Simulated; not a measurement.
# Ag4Ni4Sn4, a composed functional: a self-consistent calculation at fixed positions

Program: an electronic-structure code (development build), plane waves with its own PAW datasets. The cell is a known structure type with other elements put in, then strained and with its atoms displaced. It was generated, and needn't be a real material.

## Input

Lengths are in Å, energies in eV and positions fractional. Keys for the starting density, mixing and convergence are left out.

```yaml
crystal:
  lattice:
    - [6.950659, 0.034596, 0.090244]
    - [0.021329, 4.201667, -0.064616]
    - [0.096096, -0.111604, 7.416209]
  atoms:
    - { symbol: Ag, position: [0.679202, 0.208908, 0.582036] }
    - { symbol: Ag, position: [0.775981, 0.770352, 0.079837] }
    - { symbol: Ag, position: [0.165522, 0.209297, 0.889306] }
    - { symbol: Ag, position: [0.294968, 0.727788, 0.43386] }
    - { symbol: Ni, position: [0.504566, 0.386266, 0.178467] }
    - { symbol: Ni, position: [0.985602, 0.723808, 0.710017] }
    - { symbol: Ni, position: [0.995209, 0.289695, 0.311888] }
    - { symbol: Ni, position: [0.50485, 0.761428, 0.816679] }
    - { symbol: Sn, position: [0.8096, 0.207362, 0.932762] }
    - { symbol: Sn, position: [0.684096, 0.725586, 0.429574] }
    - { symbol: Sn, position: [0.285233, 0.202194, 0.564632] }
    - { symbol: Sn, position: [0.188294, 0.780074, 0.071845] }
kpoints:
  mp_grid: { grid: [3, 4, 3], shift: [0.0, 0.5, 0.5] }
magnetization:
  spin_polarized: false
scf:
  occupations: { method: fermi_dirac, width: 0.1414 }
  lower_state_search: "off"
hamiltonian:
  pseudopotentials: { kind: paw }
  xc: { exchange: r2scan, correlation: pbe }
basis:
  ecutwfc: 500
```

## Result

- Free energy: -77935.0719 eV per cell, -6494.5893 eV per atom (its zero depends on the PAW datasets)
- Energy extrapolated to zero smearing: -77934.8472 eV per cell
- Valence electrons: 204
- k-points at the start of the run: 18
- Spin: not polarised

Electrons near each atom are the smooth valence density's integral over a sphere (radii in Å: Ag 1.40, Ni 1.38, Sn 1.40). The spheres may overlap, only waves up to 11 Å⁻¹ are summed, and the values aren't ionic charges.

| Atom | Electrons |
|---|---|
| Ag 1 | 18.48 |
| Ag 2 | 18.63 |
| Ag 3 | 18.57 |
| Ag 4 | 18.63 |
| Ni 5 | 17.33 |
| Ni 6 | 17.27 |
| Ni 7 | 17.19 |
| Ni 8 | 17.21 |
| Sn 9 | 12.73 |
| Sn 10 | 12.60 |
| Sn 11 | 12.75 |
| Sn 12 | 12.42 |

Long-wave Fourier components of the smooth valence density, as its integral over the cell times exp(-iG·r), in electrons:

| h k l | d, Å | Re | Im |
|---|---|---|---|
| 0 0 1 | 7.412 | 1.04 | 4.60 |
| 1 0 0 | 6.949 | 0.74 | 3.54 |
| 1 0 1 | 5.137 | 11.1 | 9.29 |
| 1 0 -1 | 5.004 | 6.81 | 1.99 |
| 0 1 0 | 4.200 | -3.23 | 6.86 |
| 0 0 2 | 3.706 | 9.38 | 3.15 |
| 0 1 -1 | 3.703 | 9.26 | -13.8 |
| 1 1 0 | 3.611 | 5.53 | -9.23 |
| 0 1 1 | 3.607 | -3.09 | 22.4 |
| 1 -1 0 | 3.578 | 7.84 | 8.99 |
| 2 0 0 | 3.474 | -10.1 | -12.3 |
| 1 0 2 | 3.306 | 11.2 | 9.47 |
| 1 -1 1 | 3.273 | 26.9 | -5.46 |
| 1 1 -1 | 3.263 | -0.07 | 8.42 |

This state isn't known to be the ground state.
